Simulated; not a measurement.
# Ho2Ni4, PBE +U: a self-consistent calculation at fixed positions

Program: an electronic-structure code (development build), plane waves with its own PAW datasets. The cell matches entry 1538295 of the Crystallography Open Database, at 0.963 times its volume per atom.

## Input

Lengths are in Å, energies in eV and positions fractional. Keys for the starting density, mixing and convergence are left out.

```yaml
crystal:
  lattice:
    - [0.0, 3.52167021, 3.52167021]
    - [3.52167021, 0.0, 3.52167021]
    - [3.52167021, 3.52167021, 0.0]
  atoms:
    - { symbol: Ho, position: [0.0, 0.0, 0.0], spin: 4.0 }
    - { symbol: Ho, position: [0.25, 0.25, 0.25], spin: 4.0 }
    - { symbol: Ni, position: [0.625, 0.625, 0.625], spin: 2.0 }
    - { symbol: Ni, position: [0.125, 0.625, 0.625], spin: 2.0 }
    - { symbol: Ni, position: [0.625, 0.625, 0.125], spin: 2.0 }
    - { symbol: Ni, position: [0.625, 0.125, 0.625], spin: 2.0 }
kpoints:
  mp_grid: { grid: [5, 5, 5], shift: [0.0, 0.0, 0.0] }
magnetization:
  spin_polarized: true
scf:
  occupations: { method: fermi_dirac }
hamiltonian:
  pseudopotentials: { kind: paw }
  xc: pbe
  hubbard: { projectors: atomic, sites: [{ species: Ni, l: d, u_eff: 2.77 }] }
basis:
  ecutwfc: 420
```

## Result

- Free energy: -45995.5230 eV per cell, -7665.9205 eV per atom (its zero depends on the PAW datasets)
- Energy extrapolated to zero smearing: -45995.4021 eV per cell
- Valence electrons: 114
- k-points at the start of the run: 63 (the crystal's symmetry wasn't imposed)
- Spin: collinear
- Total spin moment of the cell: about 7.5 μB

Electrons near each atom are the smooth valence density's integral over a sphere (radii in Å: Ho 1.40, Ni 1.38). The spheres may overlap, only waves up to 11 Å⁻¹ are summed, and the values aren't ionic charges. The spin moments are the program's own, from other spheres that don't overlap.

| Atom | Electrons | Spin moment, μB |
|---|---|---|
| Ho 1 | 18.98 | 3.64 |
| Ho 2 | 18.98 | 3.64 |
| Ni 3 | 17.91 | 0.05 |
| Ni 4 | 17.91 | 0.05 |
| Ni 5 | 17.91 | 0.05 |
| Ni 6 | 17.91 | 0.05 |

Long-wave Fourier components of the smooth valence density, as its integral over the cell times exp(-iG·r), in electrons:

| h k l | d, Å | Re | Im |
|---|---|---|---|
| 0 0 1 | 4.066 | -5.70 | 5.70 |
| 0 1 0 | 4.066 | -5.70 | 5.70 |
| 1 0 0 | 4.066 | -5.70 | 5.70 |
| 1 1 1 | 4.066 | -5.70 | -5.70 |
| 0 1 -1 | 2.490 | 23.3 | 0.00 |
| 1 0 -1 | 2.490 | 23.3 | 0.00 |
| 1 1 2 | 2.490 | 23.3 | 0.00 |
| 1 2 1 | 2.490 | 23.3 | 0.00 |
| 1 -1 0 | 2.490 | 23.3 | 0.00 |
| 2 1 1 | 2.490 | 23.3 | 0.00 |
| 0 1 2 | 2.124 | 25.6 | 25.6 |
| 0 2 1 | 2.124 | 25.6 | 25.6 |
| 1 0 2 | 2.124 | 25.6 | 25.6 |
| 1 1 -1 | 2.124 | 25.6 | -25.6 |

This state isn't known to be the ground state. An open f shell has many self-consistent states, and a run often ends in a higher one.
